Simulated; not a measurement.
# S4EuMo2, PBE: a self-consistent calculation at fixed positions

Program: an electronic-structure code (development build), plane waves with its own PAW datasets. The cell is a known structure type with other elements put in, then strained and with its atoms displaced. It was generated, and needn't be a real material.

## Input

Lengths are in Å, energies in eV and positions fractional. Keys for the starting density, mixing and convergence are left out.

```yaml
crystal:
  lattice:
    - [0.013774, 3.277103, 0.008258]
    - [6.024111, 0.025322, 0.003486]
    - [-2.708613, 1.61228, -5.900335]
  atoms:
    - { symbol: S, position: [0.377955, 0.936765, 0.260034] }
    - { symbol: S, position: [0.647357, 0.01574, 0.695099] }
    - { symbol: Eu, position: [0.983922, 0.013142, 0.992817] }
    - { symbol: S, position: [0.949107, 0.434722, 0.233272] }
    - { symbol: S, position: [0.075809, 0.553717, 0.781103] }
    - { symbol: Mo, position: [0.326971, 0.659742, 0.495096] }
    - { symbol: Mo, position: [0.74702, 0.299481, 0.518783] }
kpoints:
  mp_grid: { grid: [6, 4, 3], shift: [0.5, 0.5, 0.5] }
magnetization:
  spin_polarized: false
scf:
  occupations: { method: fermi_dirac }
  lower_state_search: "off"
hamiltonian:
  pseudopotentials: { kind: paw }
  xc: pbe
basis:
  ecutwfc: 420
```

## Result

- Free energy: -22285.2328 eV per cell, -3183.6047 eV per atom (its zero depends on the PAW datasets)
- Energy extrapolated to zero smearing: -22284.8568 eV per cell
- Valence electrons: 69
- k-points at the start of the run: 36
- Spin: not polarised

Electrons near each atom are the smooth valence density's integral over a sphere (radii in Å: S 1.32, Eu 1.40, Mo 1.40). The spheres may overlap, only waves up to 11 Å⁻¹ are summed, and the values aren't ionic charges.

| Atom | Electrons |
|---|---|
| S 1 | 5.50 |
| S 2 | 5.69 |
| Eu 3 | 15.39 |
| S 4 | 5.84 |
| S 5 | 5.78 |
| Mo 6 | 13.10 |
| Mo 7 | 12.96 |

Long-wave Fourier components of the smooth valence density, as its integral over the cell times exp(-iG·r), in electrons:

| h k l | d, Å | Re | Im |
|---|---|---|---|
| 0 0 1 | 5.903 | -9.67 | 1.32 |
| 0 1 0 | 5.471 | 4.50 | -1.34 |
| 0 1 -1 | 5.256 | 19.6 | -0.20 |
| 0 1 1 | 3.371 | 16.3 | 0.45 |
| 0 1 -2 | 3.221 | 6.47 | -1.42 |
| 1 0 0 | 3.162 | 7.61 | 1.83 |
| 1 0 1 | 3.154 | 12.3 | 0.10 |
| 0 2 -1 | 3.008 | 13.3 | 0.21 |
| 0 0 2 | 2.951 | 14.9 | -1.35 |
| 1 1 0 | 2.888 | 18.1 | -1.35 |
| 1 -1 1 | 2.867 | 17.4 | -2.33 |
| 0 2 0 | 2.736 | 7.27 | -2.27 |
| 0 2 -2 | 2.628 | -7.17 | -6.09 |
| 1 1 1 | 2.615 | -10.5 | 2.07 |

This state isn't known to be the ground state.
